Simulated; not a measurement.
# Sr2Fe4S6, PBE: a self-consistent calculation at fixed positions

Program: an electronic-structure code (development build), plane waves with its own PAW datasets. The cell is a known structure type with other elements put in, at an estimated volume. It was generated, and needn't be a real material.

## Input

Lengths are in Å, energies in eV and positions fractional. Keys for the starting density, mixing and convergence are left out.

```yaml
crystal:
  lattice:
    - [4.329054, 5.52942, 0.0]
    - [4.329054, -5.52942, 0.0]
    - [0.0, 0.0, -5.210538]
  atoms:
    - { symbol: Sr, position: [0.6859, 0.3141, 0.75] }
    - { symbol: Sr, position: [0.3141, 0.6859, 0.25] }
    - { symbol: Fe, position: [0.8464, 0.8464, 0.0] }
    - { symbol: Fe, position: [0.1536, 0.1536, 0.5] }
    - { symbol: Fe, position: [0.1536, 0.1536, 0.0] }
    - { symbol: Fe, position: [0.8464, 0.8464, 0.5] }
    - { symbol: S, position: [0.5842, 0.8306, 0.75] }
    - { symbol: S, position: [0.4158, 0.1694, 0.25] }
    - { symbol: S, position: [0.8306, 0.5842, 0.25] }
    - { symbol: S, position: [0.1694, 0.4158, 0.75] }
    - { symbol: S, position: [0.1147, 0.8853, 0.75] }
    - { symbol: S, position: [0.8853, 0.1147, 0.25] }
kpoints:
  mp_grid: { grid: [3, 3, 4], shift: [0.0, 0.0, 0.5] }
magnetization:
  spin_polarized: false
scf:
  occupations: { method: fermi_dirac }
  lower_state_search: "off"
hamiltonian:
  pseudopotentials: { kind: paw }
  xc: pbe
basis:
  ecutwfc: 420
```

## Result

- Free energy: -30433.1390 eV per cell, -2536.0949 eV per atom (its zero depends on the PAW datasets)
- Energy extrapolated to zero smearing: -30432.9742 eV per cell
- Valence electrons: 120
- k-points at the start of the run: 8
- Spin: not polarised

Electrons near each atom are the smooth valence density's integral over a sphere (radii in Å: Sr 1.40, Fe 1.40, S 1.32). The spheres may overlap, only waves up to 11 Å⁻¹ are summed, and the values aren't ionic charges.

| Atom | Electrons |
|---|---|
| Sr 1 | 7.91 |
| Sr 2 | 7.91 |
| Fe 3 | 16.14 |
| Fe 4 | 16.14 |
| Fe 5 | 16.14 |
| Fe 6 | 16.14 |
| S 7 | 5.40 |
| S 8 | 5.40 |
| S 9 | 5.40 |
| S 10 | 5.40 |
| S 11 | 5.58 |
| S 12 | 5.58 |

Long-wave Fourier components of the smooth valence density, as the integral over the cell of the density times exp(-iG·r), in electrons:

| h k l | d, Å | Re | Im |
|---|---|---|---|
| 0 1 0 | 6.817 | 31.2 | 0.00 |
| 1 0 0 | 6.817 | 31.2 | 0.00 |
| 1 -1 0 | 5.529 | 48.5 | 0.00 |
| 1 1 0 | 4.329 | -12.2 | 0.00 |
| 0 1 1 | 4.140 | 3.34 | 0.00 |
| 0 1 -1 | 4.140 | -3.34 | 0.00 |
| 1 0 1 | 4.140 | -3.34 | 0.00 |
| 1 0 -1 | 4.140 | 3.34 | 0.00 |
| 1 -1 1 | 3.792 | 0.87 | 0.00 |
| 1 -1 -1 | 3.792 | -0.87 | 0.00 |
| 0 2 0 | 3.409 | -23.8 | 0.00 |
| 2 0 0 | 3.409 | -23.8 | 0.00 |
| 1 -2 0 | 3.392 | 36.3 | 0.00 |
| 2 -1 0 | 3.392 | 36.3 | 0.00 |

This state isn't known to be the ground state. Spin polarisation was switched off, and a magnetic state may lie much lower.
